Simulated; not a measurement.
# CsF6In, a composed functional: a self-consistent calculation at fixed positions

Program: an electronic-structure code (development build), plane waves with its own PAW datasets. The cell is a known structure type with other elements put in, then strained and with its atoms displaced. It was generated, and needn't be a real material.

## Input

Lengths are in Å, energies in eV and positions fractional. Keys for the starting density, mixing and convergence are left out.

```yaml
crystal:
  lattice:
    - [3.897963, 2.328395, 2.481033]
    - [-3.848858, 2.255393, 2.470317]
    - [-0.038668, -4.623005, 2.510547]
  atoms:
    - { symbol: Cs, position: [0.501541, 0.501316, 0.504451] }
    - { symbol: F, position: [0.253135, 0.897843, 0.25841] }
    - { symbol: F, position: [0.267487, 0.259341, 0.901748] }
    - { symbol: F, position: [0.89895, 0.25817, 0.258343] }
    - { symbol: F, position: [0.740339, 0.106805, 0.738749] }
    - { symbol: F, position: [0.103879, 0.738056, 0.739193] }
    - { symbol: F, position: [0.741234, 0.741926, 0.10374] }
    - { symbol: In, position: [0.006869, 0.007173, 0.0091] }
kpoints:
  mp_grid: { grid: [4, 4, 4], shift: [0.0, 0.5, 0.5] }
magnetization:
  spin_polarized: false
scf:
  occupations: { method: fermi_dirac, width: 0.0249 }
  lower_state_search: "off"
hamiltonian:
  pseudopotentials: { kind: paw }
  xc: { exchange: r2scan, correlation: pbe }
basis:
  ecutwfc: 500
```

## Result

- Free energy: -16152.5144 eV per cell, -2019.0643 eV per atom (its zero depends on the PAW datasets)
- Energy extrapolated to zero smearing: -16152.4990 eV per cell
- Valence electrons: 64
- k-points at the start of the run: 32
- Spin: not polarised

Electrons near each atom are the smooth valence density's integral over a sphere (radii in Å: Cs 1.40, F 0.96, In 1.40). The spheres may overlap, only waves up to 11 Å⁻¹ are summed, and the values aren't ionic charges.

| Atom | Electrons |
|---|---|
| Cs 1 | 6.67 |
| F 2 | 6.72 |
| F 3 | 6.67 |
| F 4 | 6.70 |
| F 5 | 6.66 |
| F 6 | 6.65 |
| F 7 | 6.66 |
| In 8 | 12.46 |

Long-wave Fourier components of the smooth valence density, as its integral over the cell times exp(-iG·r), in electrons:

| h k l | d, Å | Re | Im |
|---|---|---|---|
| 0 0 1 | 5.098 | 13.1 | -0.61 |
| 1 0 0 | 5.024 | 13.0 | -0.45 |
| 0 1 0 | 4.969 | 13.0 | -0.56 |
| 1 0 -1 | 3.994 | 9.85 | 0.57 |
| 0 1 -1 | 3.929 | 9.84 | 0.33 |
| 1 -1 0 | 3.873 | 9.74 | -0.38 |
| 0 1 1 | 3.276 | 12.7 | -1.34 |
| 1 0 1 | 3.271 | 12.3 | -1.55 |
| 1 1 0 | 3.269 | 12.9 | -0.36 |
| 1 1 -1 | 3.124 | 14.0 | -0.21 |
| 1 -1 -1 | 3.101 | 14.1 | 0.77 |
| 1 -1 1 | 3.067 | 14.2 | -1.16 |
| 0 0 2 | 2.549 | -8.33 | -1.27 |
| 2 0 0 | 2.512 | -8.44 | -0.49 |

This state isn't known to be the ground state.
